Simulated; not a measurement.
# Fe6Ge6Mg, a composed functional: a self-consistent calculation at fixed positions

Program: an electronic-structure code (development build), plane waves with its own PAW datasets. The cell is a crystal's, with a point defect. It was generated, and needn't be a real material.

## Input

Lengths are in Å, energies in eV and positions fractional. Keys for the starting density, mixing and convergence are left out.

```yaml
crystal:
  lattice:
    - [2.507096, 4.334812, -0.004575]
    - [-2.498461, 4.329827, -0.007347]
    - [0.004401, -0.010929, 7.963293]
  atoms:
    - { symbol: Fe, position: [0.456838, 0.513103, 0.255476] }
    - { symbol: Fe, position: [0.498124, 0.001989, 0.26749] }
    - { symbol: Fe, position: [0.980596, 0.509639, 0.246583] }
    - { symbol: Fe, position: [0.962606, 0.508799, 0.745903] }
    - { symbol: Fe, position: [0.49949, 0.988466, 0.756149] }
    - { symbol: Fe, position: [0.504283, 0.506429, 0.760498] }
    - { symbol: Ge, position: [0.325958, 0.33197, 0.985263] }
    - { symbol: Mg, position: [0.665457, 0.671453, 0.010894] }
    - { symbol: Ge, position: [0.006658, 0.013332, 0.004876] }
    - { symbol: Ge, position: [0.002824, 0.001215, 0.340936] }
    - { symbol: Ge, position: [0.986579, 0.998478, 0.656927] }
    - { symbol: Ge, position: [0.364101, 0.31633, 0.509078] }
    - { symbol: Ge, position: [0.685028, 0.655317, 0.510046] }
kpoints:
  mp_grid: { grid: [4, 4, 3], shift: [0.5, 0.0, 0.0] }
magnetization:
  spin_polarized: false
scf:
  occupations: { method: fermi_dirac, width: 0.0154 }
  lower_state_search: "off"
hamiltonian:
  pseudopotentials: { kind: paw }
  xc: { exchange: { pbe: 0.7, rpw86: 0.3 }, correlation: pbe }
basis:
  ecutwfc: 420
```

## Result

- Free energy: -54678.0182 eV per cell, -4206.0014 eV per atom (its zero depends on the PAW datasets)
- Energy extrapolated to zero smearing: -54678.0075 eV per cell
- Valence electrons: 190
- k-points at the start of the run: 24
- Spin: not polarised

Electrons near each atom are the smooth valence density's integral over a sphere (radii in Å: Fe 1.40, Ge 1.40, Mg 1.40). The spheres may overlap, only waves up to 11 Å⁻¹ are summed, and the values aren't ionic charges.

| Atom | Electrons |
|---|---|
| Fe 1 | 16.11 |
| Fe 2 | 16.16 |
| Fe 3 | 16.10 |
| Fe 4 | 16.32 |
| Fe 5 | 16.26 |
| Fe 6 | 16.26 |
| Ge 7 | 13.32 |
| Mg 8 | 9.65 |
| Ge 9 | 12.74 |
| Ge 10 | 13.22 |
| Ge 11 | 13.12 |
| Ge 12 | 13.30 |
| Ge 13 | 13.39 |

Long-wave Fourier components of the smooth valence density, as the integral over the cell of the density times exp(-iG·r), in electrons:

| h k l | d, Å | Re | Im |
|---|---|---|---|
| 0 0 1 | 7.963 | -5.66 | 1.70 |
| 1 0 0 | 4.338 | -14.3 | 0.47 |
| 1 1 0 | 4.332 | -14.4 | -0.06 |
| 0 1 0 | 4.330 | -13.3 | -0.54 |
| 0 0 2 | 3.982 | -35.3 | 2.78 |
| 1 0 -1 | 3.810 | 6.95 | -3.22 |
| 1 1 -1 | 3.810 | -2.69 | 0.77 |
| 1 0 1 | 3.809 | -3.24 | -7.41 |
| 0 1 -1 | 3.808 | -1.67 | -1.13 |
| 1 1 1 | 3.801 | 4.04 | -1.28 |
| 0 1 1 | 3.801 | -0.31 | -3.68 |
| 1 1 -2 | 2.936 | 7.89 | 3.29 |
| 0 1 -2 | 2.934 | 5.12 | -9.26 |
| 1 0 -2 | 2.934 | 2.29 | 3.93 |

This state isn't known to be the ground state. Spin polarisation was switched off, and a magnetic state may lie much lower.
